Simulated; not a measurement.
# Mg2Si2O6N, r2SCAN: a self-consistent calculation at fixed positions

Program: an electronic-structure code (development build), plane waves with its own PAW datasets. The cell is a crystal's, with a point defect. It was generated, and needn't be a real material.

## Input

Lengths are in Å, energies in eV and positions fractional. Keys for the starting density, mixing and convergence are left out.

```yaml
crystal:
  lattice:
    - [2.448463, 4.335179, -0.004502]
    - [-2.55694, 4.397808, -0.048122]
    - [-2.48031, 1.45862, 4.589986]
  atoms:
    - { symbol: Mg, position: [0.350356, 0.289607, 0.083865] }
    - { symbol: Mg, position: [0.635531, 0.726847, 0.910234] }
    - { symbol: Si, position: [0.13977, 0.688724, 0.457353] }
    - { symbol: Si, position: [0.860054, 0.309581, 0.552498] }
    - { symbol: O, position: [0.56659, 0.216199, 0.73407] }
    - { symbol: O, position: [0.212037, 0.842631, 0.749296] }
    - { symbol: O, position: [0.941606, 0.501346, 0.718065] }
    - { symbol: O, position: [0.433468, 0.776187, 0.267776] }
    - { symbol: O, position: [0.770014, 0.175921, 0.271642] }
    - { symbol: O, position: [0.050933, 0.526968, 0.257093] }
    - { symbol: "N", position: [0.054365, 0.003023, 0.046827] }
kpoints:
  mp_grid: { grid: [5, 5, 4], shift: [0.5, 0.0, 0.0] }
magnetization:
  spin_polarized: false
scf:
  occupations: { method: cold, width: 0.0118 }
  lower_state_search: "off"
hamiltonian:
  pseudopotentials: { kind: paw }
  xc: r2scan
basis:
  ecutwfc: 500
```

## Result

- Free energy: -8928.5741 eV per cell, -811.6886 eV per atom (its zero depends on the PAW datasets)
- Energy extrapolated to zero smearing: -8928.5741 eV per cell
- Valence electrons: 69
- k-points at the start of the run: 51
- Spin: not polarised

Electrons near each atom are the smooth valence density's integral over a sphere (radii in Å: Mg 1.40, Si 1.40, O 0.95, N 1.02). The spheres may overlap, only waves up to 11 Å⁻¹ are summed, and the values aren't ionic charges.

| Atom | Electrons |
|---|---|
| Mg 1 | 9.57 |
| Mg 2 | 9.58 |
| Si 3 | 4.86 |
| Si 4 | 4.69 |
| O 5 | 5.77 |
| O 6 | 5.79 |
| O 7 | 5.89 |
| O 8 | 5.78 |
| O 9 | 5.76 |
| O 10 | 5.85 |
| N 11 | 4.72 |

Long-wave Fourier components of the smooth valence density, as its integral over the cell times exp(-iG·r), in electrons:

| h k l | d, Å | Re | Im |
|---|---|---|---|
| 0 0 1 | 4.620 | 11.0 | -0.88 |
| 1 1 0 | 4.178 | -2.11 | -0.54 |
| 0 1 1 | 4.159 | -2.03 | 0.44 |
| 1 0 0 | 4.114 | -1.62 | -1.42 |
| 0 1 0 | 3.743 | -3.35 | 0.66 |
| 1 1 1 | 3.674 | -1.80 | -2.59 |
| 1 0 -1 | 3.636 | -1.93 | -1.43 |
| 1 1 -1 | 2.730 | -8.76 | 0.47 |
| 1 0 1 | 2.709 | -9.38 | -3.10 |
| 0 1 2 | 2.692 | -9.84 | -0.36 |
| 1 2 1 | 2.543 | 5.47 | -1.14 |
| 1 -1 -1 | 2.502 | 5.16 | 0.27 |
| 2 1 0 | 2.489 | 4.37 | -1.30 |
| 0 1 -1 | 2.366 | 5.92 | 0.11 |

This state isn't known to be the ground state.
